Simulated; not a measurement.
# W2Sb6, LDA: a self-consistent calculation at fixed positions

Program: an electronic-structure code (development build), plane waves with its own PAW datasets. The cell is a known structure type with other elements put in, at an estimated volume. It was generated, and needn't be a real material.

## Input

Lengths are in Å, energies in eV and positions fractional. Keys for the starting density, mixing and convergence are left out.

```yaml
crystal:
  lattice:
    - [7.22188897, 0.0, 0.0]
    - [0.0, 7.22188897, 0.0]
    - [0.0, 0.0, 5.35850504]
  atoms:
    - { symbol: W, position: [0.25, 0.25, 0.9336], spin: 1, spin_axis: [0.39511, 0.14474, -0.90716] }
    - { symbol: W, position: [0.75, 0.75, 0.0664], spin: 1, spin_axis: [0.99397, -0.10944, -0.00672] }
    - { symbol: Sb, position: [0.0, 0.0, 0.0] }
    - { symbol: Sb, position: [0.5, 0.0, 0.0] }
    - { symbol: Sb, position: [0.5, 0.5, 0.0] }
    - { symbol: Sb, position: [0.0, 0.5, 0.0] }
    - { symbol: Sb, position: [0.25, 0.25, 0.494] }
    - { symbol: Sb, position: [0.75, 0.75, 0.506] }
kpoints:
  mp_grid: { grid: [3, 3, 4], shift: [0.0, 0.0, 0.0] }
magnetization:
  noncollinear: true
  spin_orbit: false
scf:
  occupations: { method: fermi_dirac }
hamiltonian:
  pseudopotentials: { kind: paw }
  xc: lda
basis:
  ecutwfc: 420
```

## Result

- Free energy: -58267.0563 eV per cell, -7283.3820 eV per atom (its zero depends on the PAW datasets)
- Energy extrapolated to zero smearing: -58266.9388 eV per cell
- Valence electrons: 118
- k-points at the start of the run: 9
- Spin: spinor wavefunctions, with every site's spin moment under 0.01 μB

Electrons near each atom are the smooth valence density's integral over a sphere (radii in Å: W 1.40, Sb 1.40). The spheres may overlap, only waves up to 11 Å⁻¹ are summed, and the values aren't ionic charges.

| Atom | Electrons |
|---|---|
| W 1 | 12.83 |
| W 2 | 12.83 |
| Sb 3 | 13.19 |
| Sb 4 | 13.19 |
| Sb 5 | 13.19 |
| Sb 6 | 13.19 |
| Sb 7 | 13.24 |
| Sb 8 | 13.24 |

Long-wave Fourier components of the smooth valence density, as its integral over the cell times exp(-iG·r), in electrons:

| h k l | d, Å | Re | Im |
|---|---|---|---|
| 0 0 1 | 5.359 | 45.2 | 0.00 |
| 1 1 0 | 5.107 | -46.3 | 0.00 |
| 1 -1 0 | 5.107 | 46.3 | 0.00 |
| 0 1 1 | 4.303 | 7.42 | 0.00 |
| 0 1 -1 | 4.303 | -7.42 | 0.00 |
| 1 0 1 | 4.303 | 7.42 | 0.00 |
| 1 0 -1 | 4.303 | -7.42 | 0.00 |
| 1 1 1 | 3.697 | 4.00 | 0.00 |
| 1 1 -1 | 3.697 | 4.00 | 0.00 |
| 1 -1 1 | 3.697 | -4.00 | 0.00 |
| 1 -1 -1 | 3.697 | -4.00 | 0.00 |
| 0 2 0 | 3.611 | 2.52 | 0.00 |
| 2 0 0 | 3.611 | 2.52 | 0.00 |
| 0 2 1 | 2.994 | 39.7 | 0.00 |

This state isn't known to be the ground state.
